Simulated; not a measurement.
# Ru2AlNbO, PBE: a self-consistent calculation at fixed positions

Program: an electronic-structure code (development build), plane waves with its own PAW datasets. The cell is a crystal's, with a point defect. It was generated, and needn't be a real material.

## Input

Lengths are in Å, energies in eV and positions fractional. Keys for the starting density, mixing and convergence are left out.

```yaml
crystal:
  lattice:
    - [-0.003577, 3.139236, 3.152046]
    - [3.146803, -0.000538, 3.149007]
    - [3.162343, 3.151737, -0.016078]
  atoms:
    - { symbol: Ru, position: [0.25213, 0.263382, 0.233989] }
    - { symbol: Ru, position: [0.757201, 0.759146, 0.734189] }
    - { symbol: Al, position: [0.997068, 0.013791, 0.000515] }
    - { symbol: Nb, position: [0.504655, 0.483664, 0.508886] }
    - { symbol: O, position: [0.653633, 0.90443, 0.36632] }
kpoints:
  mp_grid: { grid: [5, 5, 5], shift: [0.0, 0.0, 0.0] }
magnetization:
  spin_polarized: false
scf:
  occupations: { method: fermi_dirac }
  lower_state_search: "off"
hamiltonian:
  pseudopotentials: { kind: paw }
  xc: pbe
basis:
  ecutwfc: 420
```

## Result

- Free energy: -17411.6694 eV per cell, -3482.3339 eV per atom (its zero depends on the PAW datasets)
- Energy extrapolated to zero smearing: -17411.6437 eV per cell
- Valence electrons: 54
- k-points at the start of the run: 63
- Spin: not polarised

Electrons near each atom are the smooth valence density's integral over a sphere (radii in Å: Ru 1.40, Al 1.40, Nb 1.40, O 0.95). The spheres may overlap, only waves up to 11 Å⁻¹ are summed, and the values aren't ionic charges.

| Atom | Electrons |
|---|---|
| Ru 1 | 15.72 |
| Ru 2 | 16.24 |
| Al 3 | 3.38 |
| Nb 4 | 11.69 |
| O 5 | 6.35 |

Long-wave Fourier components of the smooth valence density, as its integral over the cell times exp(-iG·r), in electrons:

| h k l | d, Å | Re | Im |
|---|---|---|---|
| 0 0 1 | 3.658 | -10.3 | -3.10 |
| 1 0 0 | 3.639 | -9.47 | 4.16 |
| 0 1 0 | 3.635 | -3.57 | 1.77 |
| 1 1 1 | 3.634 | -3.09 | 1.98 |
| 1 1 0 | 3.159 | -16.5 | 4.12 |
| 0 1 1 | 3.156 | -13.0 | -4.74 |
| 1 0 1 | 3.146 | -8.08 | -2.60 |
| 1 0 -1 | 2.239 | 17.2 | -5.03 |
| 0 1 -1 | 2.233 | 14.5 | -0.80 |
| 1 1 2 | 2.232 | 17.3 | -2.18 |
| 1 2 1 | 2.226 | 19.6 | 2.66 |
| 2 1 1 | 2.224 | 15.0 | 1.18 |
| 1 -1 0 | 2.224 | 18.1 | 3.47 |
| 1 1 -1 | 1.910 | -2.35 | -3.07 |

This state isn't known to be the ground state.
